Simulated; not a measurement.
# Br4Be2, a composed functional: a self-consistent calculation at fixed positions

Program: an electronic-structure code (development build), plane waves with its own PAW datasets. The cell is strained, with displaced atoms. It was generated, and needn't be a real material.

## Input

Lengths are in Å, energies in eV and positions fractional. Keys for the starting density, mixing and convergence are left out.

```yaml
crystal:
  lattice:
    - [0.015252, 0.004167, 5.779636]
    - [5.707448, -0.084951, 0.015323]
    - [2.766738, 5.36206, -2.878245]
  atoms:
    - { symbol: Br, position: [0.109423, 0.103589, 0.225662] }
    - { symbol: Br, position: [0.880559, 0.901199, 0.770353] }
    - { symbol: Br, position: [0.393551, 0.331052, 0.766943] }
    - { symbol: Br, position: [0.615086, 0.679087, 0.225449] }
    - { symbol: Be, position: [0.248844, 0.999322, 0.998585] }
    - { symbol: Be, position: [0.744575, 0.008279, 0.002304] }
kpoints:
  mp_grid: { grid: [2, 2, 2], shift: [0, 0, 0] }
magnetization:
  spin_polarized: false
scf:
  occupations: { method: fermi_dirac }
hamiltonian:
  pseudopotentials: { kind: paw }
  xc: { preset: r2scan0, exx: 0.358 }
basis:
  ecutwfc: 500
```

## Result

The hybrid ran on the mesh above. Its free energy and density were then corrected to a 4×4×4 mesh, by adding the change that an r2SCAN run showed between the two meshes.

- Free energy: -11362.0531 eV per cell, -1893.6755 eV per atom (its zero depends on the PAW datasets)
- Valence electrons: 32
- k-points at the start of the run: 8
- Spin: not polarised

Electrons near each atom are the smooth valence density's integral over a sphere (radii in Å: Br 1.40, Be 1.31). The spheres may overlap, only waves up to 11 Å⁻¹ are summed, and the values aren't ionic charges.

| Atom | Electrons |
|---|---|
| Br 1 | 6.17 |
| Br 2 | 6.15 |
| Br 3 | 6.15 |
| Br 4 | 6.15 |
| Be 5 | 1.81 |
| Be 6 | 1.95 |

Long-wave Fourier components of the smooth valence density, as its integral over the cell times exp(-iG·r), in electrons:

| h k l | d, Å | Re | Im |
|---|---|---|---|
| 0 0 1 | 5.405 | 5.33 | 0.07 |
| 0 1 0 | 5.109 | 5.81 | -0.02 |
| 1 0 0 | 5.100 | -0.18 | 0.48 |
| 1 0 -1 | 5.093 | 0.20 | 0.55 |
| 0 1 1 | 4.985 | 5.70 | -0.11 |
| 1 1 0 | 4.071 | 0.02 | 0.17 |
| 1 -1 -1 | 4.050 | -0.46 | 0.12 |
| 1 1 -1 | 3.284 | 12.9 | -0.48 |
| 1 -1 0 | 3.276 | 12.7 | 0.35 |
| 1 1 1 | 3.221 | -12.4 | 0.07 |
| 1 -1 -2 | 3.207 | -12.4 | 0.16 |
| 0 1 -1 | 3.088 | -0.67 | 0.19 |
| 1 0 1 | 3.060 | -0.07 | -0.13 |
| 1 0 -2 | 3.055 | 0.17 | -0.24 |

This state isn't known to be the ground state.
